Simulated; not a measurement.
# C3OAsSH7, r2SCAN: a self-consistent calculation at fixed positions

Program: an electronic-structure code (development build), plane waves with its own PAW datasets. The system is an isolated atom, molecule or cluster in a periodic box.

## Input

Lengths are in Å, energies in eV and positions fractional. Keys for the starting density, mixing and convergence are left out.

```yaml
crystal:
  lattice:
    - [14.621721, 0.0, 0.0]
    - [0.0, 13.588022, 0.0]
    - [0.0, 0.0, 14.455968]
  atoms:
    - { symbol: C, position: [0.490885893, 0.525496476, 0.413168832] }
    - { symbol: C, position: [0.447883109, 0.534339317, 0.498073959] }
    - { symbol: C, position: [0.462982013, 0.45650861, 0.571647752] }
    - { symbol: O, position: [0.520879194, 0.389244574, 0.527063072] }
    - { symbol: As, position: [0.6382735, 0.425760818, 0.527101952] }
    - { symbol: S, position: [0.615663215, 0.566890499, 0.430712905] }
    - { symbol: H, position: [0.482510873, 0.466691531, 0.387960317] }
    - { symbol: H, position: [0.471183872, 0.589769081, 0.365874065] }
    - { symbol: H, position: [0.439997221, 0.610755426, 0.533717079] }
    - { symbol: H, position: [0.3617265, 0.541244936, 0.478713574] }
    - { symbol: H, position: [0.490706336, 0.504734842, 0.634125935] }
    - { symbol: H, position: [0.395275167, 0.433204141, 0.597319817] }
    - { symbol: H, position: [0.634283283, 0.483176202, 0.625213324] }
kpoints:
  mp_grid: { grid: [1, 1, 1], shift: [0.0, 0.0, 0.0] }
magnetization:
  spin_polarized: false
scf:
  occupations: { method: fermi_dirac }
  lower_state_search: "off"
hamiltonian:
  pseudopotentials: { kind: paw }
  xc: r2scan
basis:
  ecutwfc: 500
```

## Result

- Free energy: -7202.0933 eV per cell, -554.0072 eV per atom (its zero depends on the PAW datasets)
- Energy extrapolated to zero smearing: -7202.0933 eV per cell
- Valence electrons: 46
- k-points at the start of the run: 1
- Spin: not polarised

Electrons near each atom are the smooth valence density's integral over a sphere (radii in Å: C 1.06, O 0.95, As 1.40, S 1.32, H 0.66). The spheres may overlap, only waves up to 11 Å⁻¹ are summed, and the values aren't ionic charges.

| Atom | Electrons |
|---|---|
| C 1 | 4.82 |
| C 2 | 4.67 |
| C 3 | 4.75 |
| O 4 | 5.91 |
| As 5 | 14.41 |
| S 6 | 5.35 |
| H 7 | 1.19 |
| H 8 | 0.82 |
| H 9 | 0.80 |
| H 10 | 0.70 |
| H 11 | 0.79 |
| H 12 | 0.87 |
| H 13 | 0.66 |

Long-wave Fourier components of the smooth valence density, as its integral over the cell times exp(-iG·r), in electrons:

| h k l | d, Å | Re | Im |
|---|---|---|---|
| 1 0 0 | 14.622 | -37.0 | 12.2 |
| 0 0 1 | 14.456 | -41.8 | 1.28 |
| 0 1 0 | 13.588 | -40.5 | -6.87 |
| 1 0 1 | 10.280 | 33.0 | -12.3 |
| 1 0 -1 | 10.280 | 33.9 | -10.7 |
| 1 1 0 | 9.954 | 36.8 | -5.33 |
| 1 -1 0 | 9.954 | 28.4 | -15.6 |
| 0 1 1 | 9.901 | 40.6 | 5.89 |
| 0 1 -1 | 9.901 | 32.8 | 7.89 |
| 1 1 1 | 8.198 | -36.2 | 6.46 |
| 1 1 -1 | 8.198 | -30.9 | 2.83 |
| 1 -1 1 | 8.198 | -21.6 | 14.2 |
| 1 -1 -1 | 8.198 | -28.6 | 15.7 |
| 2 0 0 | 7.311 | 16.9 | -14.0 |

This state isn't known to be the ground state.
